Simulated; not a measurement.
# Cl10Pa2, a composed functional: a self-consistent calculation at fixed positions

Program: an electronic-structure code (development build), plane waves with its own PAW datasets. The cell is a known structure type with other elements put in, at an estimated volume, with no exact symmetry. It was generated, and needn't be a real material.

## Input

Lengths are in Å, energies in eV and positions fractional. Keys for the starting density, mixing and convergence are left out.

```yaml
crystal:
  lattice:
    - [3.91235307, 5.8096602, -0.05457918]
    - [4.12406224, -5.95832219, 0.01885873]
    - [2.27467254, 0.01074013, -8.08443314]
  atoms:
    - { symbol: Cl, position: [0.272897, 0.709989, 0.745874] }
    - { symbol: Cl, position: [0.698293, 0.269621, 0.263289] }
    - { symbol: Cl, position: [0.397937, 0.270616, 0.657073] }
    - { symbol: Cl, position: [0.737223, 0.601509, 0.842914] }
    - { symbol: Cl, position: [0.632691, 0.761433, 0.336555] }
    - { symbol: Cl, position: [0.247413, 0.367549, 0.169024] }
    - { symbol: Cl, position: [0.109227, 0.867583, 0.439501] }
    - { symbol: Cl, position: [0.146571, 0.868867, 0.048488] }
    - { symbol: Cl, position: [0.900158, 0.154812, 0.560599] }
    - { symbol: Cl, position: [0.879649, 0.111489, 0.922166] }
    - { symbol: Pa, position: [0.059619, 0.949813, 0.743889] }
    - { symbol: Pa, position: [0.928408, 0.089854, 0.252676] }
kpoints:
  mp_grid: { grid: [3, 3, 3], shift: [0.5, 0.5, 0.0] }
magnetization:
  spin_polarized: false
scf:
  occupations: { method: fermi_dirac }
  lower_state_search: "off"
hamiltonian:
  pseudopotentials: { kind: paw }
  xc: { exchange: r2scan, correlation: pbe }
basis:
  ecutwfc: 500
```

## Result

- Free energy: -38171.2655 eV per cell, -3180.9388 eV per atom (its zero depends on the PAW datasets)
- Energy extrapolated to zero smearing: -38171.2654 eV per cell
- Valence electrons: 96
- k-points at the start of the run: 14
- Spin: not polarised

Electrons near each atom are the smooth valence density's integral over a sphere (radii in Å: Cl 1.28, Pa 1.40). The spheres may overlap, only waves up to 11 Å⁻¹ are summed, and the values aren't ionic charges.

| Atom | Electrons |
|---|---|
| Cl 1 | 6.22 |
| Cl 2 | 6.31 |
| Cl 3 | 6.24 |
| Cl 4 | 6.22 |
| Cl 5 | 6.29 |
| Cl 6 | 6.36 |
| Cl 7 | 6.27 |
| Cl 8 | 6.23 |
| Cl 9 | 6.33 |
| Cl 10 | 6.35 |
| Pa 11 | 9.58 |
| Pa 12 | 9.78 |

Long-wave Fourier components of the smooth valence density, as its integral over the cell times exp(-iG·r), in electrons:

| h k l | d, Å | Re | Im |
|---|---|---|---|
| 0 0 1 | 8.074 | -1.61 | 0.89 |
| 0 1 0 | 6.572 | 22.5 | -2.99 |
| 1 0 0 | 6.344 | 23.3 | 0.22 |
| 1 -1 0 | 5.881 | 17.4 | 1.23 |
| 0 1 1 | 5.780 | -13.4 | 0.91 |
| 1 0 1 | 5.672 | 12.1 | 0.37 |
| 1 -1 1 | 4.783 | 12.4 | 1.18 |
| 1 -1 -1 | 4.724 | -13.0 | -2.24 |
| 0 1 -1 | 4.610 | 5.13 | 2.22 |
| 1 0 -1 | 4.504 | -5.75 | -1.69 |
| 0 0 2 | 4.037 | -18.3 | 1.70 |
| 1 1 1 | 3.930 | 0.16 | 2.09 |
| 1 1 0 | 3.861 | 28.2 | -0.57 |
| 0 1 2 | 3.852 | -11.2 | 4.01 |

This state isn't known to be the ground state.
